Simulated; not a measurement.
# Cl6Ge2, a composed functional: a self-consistent calculation at fixed positions

Program: an electronic-structure code (development build), plane waves with its own PAW datasets. The cell is a known structure type with other elements put in, at an estimated volume. It was generated, and needn't be a real material.

## Input

Lengths are in Å, energies in eV and positions fractional. Keys for the starting density, mixing and convergence are left out.

```yaml
crystal:
  lattice:
    - [3.062056, 5.300702, 0.0]
    - [3.062056, -5.300702, 0.0]
    - [2.041099, 0.0, -5.861228]
  atoms:
    - { symbol: Cl, position: [0.226, 0.226, 0.781] }
    - { symbol: Cl, position: [0.774, 0.774, 0.219] }
    - { symbol: Cl, position: [0.425, 0.075, 0.219] }
    - { symbol: Cl, position: [0.925, 0.575, 0.781] }
    - { symbol: Cl, position: [0.575, 0.925, 0.781] }
    - { symbol: Cl, position: [0.075, 0.425, 0.219] }
    - { symbol: Ge, position: [0.167, 0.833, 0.0] }
    - { symbol: Ge, position: [0.833, 0.167, 0.0] }
kpoints:
  mp_grid: { grid: [2, 2, 2], shift: [0, 0, 0] }
magnetization:
  spin_polarized: false
scf:
  occupations: { method: fermi_dirac }
hamiltonian:
  pseudopotentials: { kind: paw }
  xc: { preset: r2scan0, exx: 0.19 }
basis:
  ecutwfc: 500
```

## Result

The hybrid ran on the mesh above. Its free energy and density were then corrected to a 4×4×3 mesh, by adding the change that an r2SCAN run showed between the two meshes.

- Free energy: -15109.5472 eV per cell, -1888.6934 eV per atom (its zero depends on the PAW datasets)
- Valence electrons: 70
- k-points at the start of the run: 6
- Spin: not polarised

Electrons near each atom are the smooth valence density's integral over a sphere (radii in Å: Cl 1.28, Ge 1.40). The spheres may overlap, only waves up to 11 Å⁻¹ are summed, and the values aren't ionic charges.

| Atom | Electrons |
|---|---|
| Cl 1 | 6.27 |
| Cl 2 | 6.27 |
| Cl 3 | 6.27 |
| Cl 4 | 6.27 |
| Cl 5 | 6.27 |
| Cl 6 | 6.27 |
| Ge 7 | 13.01 |
| Ge 8 | 13.01 |

Long-wave Fourier components of the smooth valence density, as its integral over the cell times exp(-iG·r), in electrons:

| h k l | d, Å | Re | Im |
|---|---|---|---|
| 0 0 1 | 5.861 | 31.2 | 0.00 |
| 1 -1 0 | 5.301 | -13.9 | 0.00 |
| 0 1 0 | 5.077 | 13.3 | 0.00 |
| 1 0 0 | 5.077 | 13.3 | 0.00 |
| 0 1 1 | 4.541 | 12.4 | 0.00 |
| 1 0 1 | 4.541 | 12.4 | 0.00 |
| 1 -1 1 | 3.931 | -11.1 | 0.00 |
| 1 -1 -1 | 3.931 | -11.1 | 0.00 |
| 0 1 -1 | 3.384 | 9.62 | 0.00 |
| 1 0 -1 | 3.384 | 9.62 | 0.00 |
| 1 1 1 | 3.017 | 17.1 | 0.00 |
| 1 -2 0 | 3.015 | -18.0 | 0.00 |
| 2 -1 0 | 3.015 | -18.0 | 0.00 |
| 0 1 2 | 2.931 | 8.62 | 0.00 |

This state isn't known to be the ground state.
